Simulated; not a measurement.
# PbAu, PBEsol: a self-consistent calculation at fixed positions

Program: an electronic-structure code (development build), plane waves with its own PAW datasets. The cell is a known structure type with other elements put in, at an estimated volume, with no exact symmetry. It was generated, and needn't be a real material.

## Input

Lengths are in Å, energies in eV and positions fractional. Keys for the starting density, mixing and convergence are left out.

```yaml
crystal:
  lattice:
    - [3.60953993, 0.05884535, -0.00690855]
    - [0.05884535, 3.90649725, 0.00057496]
    - [-0.00690855, 0.00057496, 3.82516532]
  atoms:
    - { symbol: Pb, position: [0.027146, 0.047115, 0.020544] }
    - { symbol: Au, position: [0.488062, 0.592395, 0.490627] }
kpoints:
  mp_grid: { grid: [5, 5, 5], shift: [0.5, 0.5, 0.0] }
magnetization:
  spin_polarized: false
scf:
  occupations: { method: fermi_dirac }
  lower_state_search: "off"
hamiltonian:
  pseudopotentials: { kind: paw }
  xc: pbesol
basis:
  ecutwfc: 420
```

## Result

- Free energy: -24761.7364 eV per cell, -12380.8682 eV per atom (its zero depends on the PAW datasets)
- Energy extrapolated to zero smearing: -24761.7135 eV per cell
- Valence electrons: 33
- k-points at the start of the run: 63
- Spin: not polarised

Electrons near each atom are the smooth valence density's integral over a sphere (radii in Å: Pb 1.40, Au 1.40). The spheres may overlap, only waves up to 11 Å⁻¹ are summed, and the values aren't ionic charges.

| Atom | Electrons |
|---|---|
| Pb 1 | 11.88 |
| Au 2 | 17.68 |

Long-wave Fourier components of the smooth valence density, as its integral over the cell times exp(-iG·r), in electrons:

| h k l | d, Å | Re | Im |
|---|---|---|---|
| 0 1 0 | 3.905 | -2.91 | 5.05 |
| 0 0 1 | 3.825 | -4.84 | -2.01 |
| 1 0 0 | 3.608 | -4.79 | -2.51 |
| 0 1 1 | 2.733 | 15.4 | -8.11 |
| 0 1 -1 | 2.732 | 15.2 | -7.53 |
| 1 1 0 | 2.692 | 15.1 | -8.07 |
| 1 0 -1 | 2.630 | 16.7 | -0.10 |
| 1 0 1 | 2.620 | 16.2 | -0.48 |
| 1 -1 0 | 2.610 | 14.3 | 7.03 |
| 1 1 -1 | 2.204 | -2.16 | 2.71 |
| 1 1 1 | 2.199 | -3.20 | 0.70 |
| 1 -1 -1 | 2.159 | -1.85 | -3.24 |
| 1 -1 1 | 2.153 | -1.12 | -5.19 |
| 0 2 0 | 1.952 | 6.08 | -8.50 |

This state isn't known to be the ground state.
